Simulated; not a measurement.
# Fe4Rb4, LDA +U: a self-consistent calculation at fixed positions

Program: an electronic-structure code (development build), plane waves with its own PAW datasets. The cell is a known structure type with other elements put in, at an estimated volume. It was generated, and needn't be a real material.

## Input

Lengths are in Å, energies in eV and positions fractional. Keys for the starting density, mixing and convergence are left out.

```yaml
crystal:
  lattice:
    - [5.70473306, 0.0, 0.0]
    - [0.0, 5.67986508, 0.0]
    - [2.69639442, 0.0, 6.18992133]
  atoms:
    - { symbol: Fe, position: [0.2, 0.8501, 0.1006], spin: 4, spin_axis: [0.39936, 0.0, 0.91679] }
    - { symbol: Fe, position: [0.3, 0.3501, 0.3994], spin: -4, spin_axis: [0.39936, 0.0, 0.91679] }
    - { symbol: Fe, position: [0.8, 0.1499, 0.8994], spin: 4, spin_axis: [0.39936, 0.0, 0.91679] }
    - { symbol: Fe, position: [0.7, 0.6499, 0.6006], spin: -4, spin_axis: [0.39936, 0.0, 0.91679] }
    - { symbol: Rb, position: [0.197, 0.862, 0.606] }
    - { symbol: Rb, position: [0.303, 0.362, 0.894] }
    - { symbol: Rb, position: [0.803, 0.138, 0.394] }
    - { symbol: Rb, position: [0.697, 0.638, 0.106] }
kpoints:
  mp_grid: { grid: [4, 3, 3], shift: [0.5, 0.0, 0.0] }
magnetization:
  noncollinear: true
  spin_orbit: false
scf:
  occupations: { method: fermi_dirac }
hamiltonian:
  pseudopotentials: { kind: paw }
  xc: lda
  hubbard:
    projectors: all-electron-ortho-atomic
    sites: [{ species: Fe, l: d, u_eff: 3.44 }]
basis:
  ecutwfc: 420
```

## Result

- Free energy: -30343.4884 eV per cell, -3792.9360 eV per atom (its zero depends on the PAW datasets)
- Energy extrapolated to zero smearing: -30343.4373 eV per cell
- Valence electrons: 100
- k-points at the start of the run: 12
- Spin: spinor wavefunctions
- Total spin moment of the cell: about (0.0, 0.0, 0.0) μB

Electrons near each atom are the smooth valence density's integral over a sphere (radii in Å: Fe 1.40, Rb 1.40). The spheres may overlap, only waves up to 11 Å⁻¹ are summed, and the values aren't ionic charges. The spin moments are the program's own, under a smooth weight round each atom that overlaps its neighbours', so an atom can show some of a neighbour's spin and they needn't add up to the total.

| Atom | Electrons | Spin moment (x, y, z), μB |
|---|---|---|
| Fe 1 | 15.14 | 1.09, 0.00, 2.51 |
| Fe 2 | 15.14 | -1.09, 0.00, -2.51 |
| Fe 3 | 15.14 | 1.09, 0.00, 2.51 |
| Fe 4 | 15.14 | -1.09, 0.00, -2.51 |
| Rb 5 | 7.58 | 0.00, 0.00, 0.00 |
| Rb 6 | 7.58 | 0.00, 0.00, 0.00 |
| Rb 7 | 7.58 | 0.00, 0.00, 0.00 |
| Rb 8 | 7.58 | 0.00, 0.00, 0.00 |

Eigenvalues of the Hubbard occupation matrices (spin and orbital together):

- Fe 1 3d: 0.01 0.01 0.02 0.92 0.94 0.98 0.98 0.99 0.99 0.99
- Fe 2 3d: 0.01 0.01 0.02 0.92 0.94 0.98 0.98 0.99 0.99 0.99
- Fe 3 3d: 0.01 0.01 0.02 0.92 0.94 0.98 0.98 0.99 0.99 0.99
- Fe 4 3d: 0.01 0.01 0.02 0.92 0.94 0.98 0.98 0.99 0.99 0.99

Long-wave Fourier components of the smooth valence density, as its integral over the cell times exp(-iG·r), in electrons:

| h k l | d, Å | Re | Im |
|---|---|---|---|
| 1 0 1 | 5.131 | -9.07 | 0.00 |
| 0 1 1 | 4.185 | 13.6 | 0.00 |
| 0 1 -1 | 4.185 | 13.6 | 0.00 |
| 1 1 0 | 3.847 | 14.0 | 0.00 |
| 1 -1 0 | 3.847 | 14.0 | 0.00 |
| 1 1 1 | 3.807 | 24.2 | 0.00 |
| 1 -1 1 | 3.807 | -24.2 | 0.00 |
| 1 0 -1 | 3.384 | 23.5 | 0.00 |
| 0 0 2 | 3.095 | 18.1 | 0.00 |
| 1 1 -1 | 2.907 | 14.6 | 0.00 |
| 1 -1 -1 | 2.907 | -14.6 | 0.00 |
| 1 1 2 | 2.856 | -29.6 | 0.00 |
| 1 -1 2 | 2.856 | -29.6 | 0.00 |
| 0 2 0 | 2.840 | -16.2 | 0.00 |

This state isn't known to be the ground state.
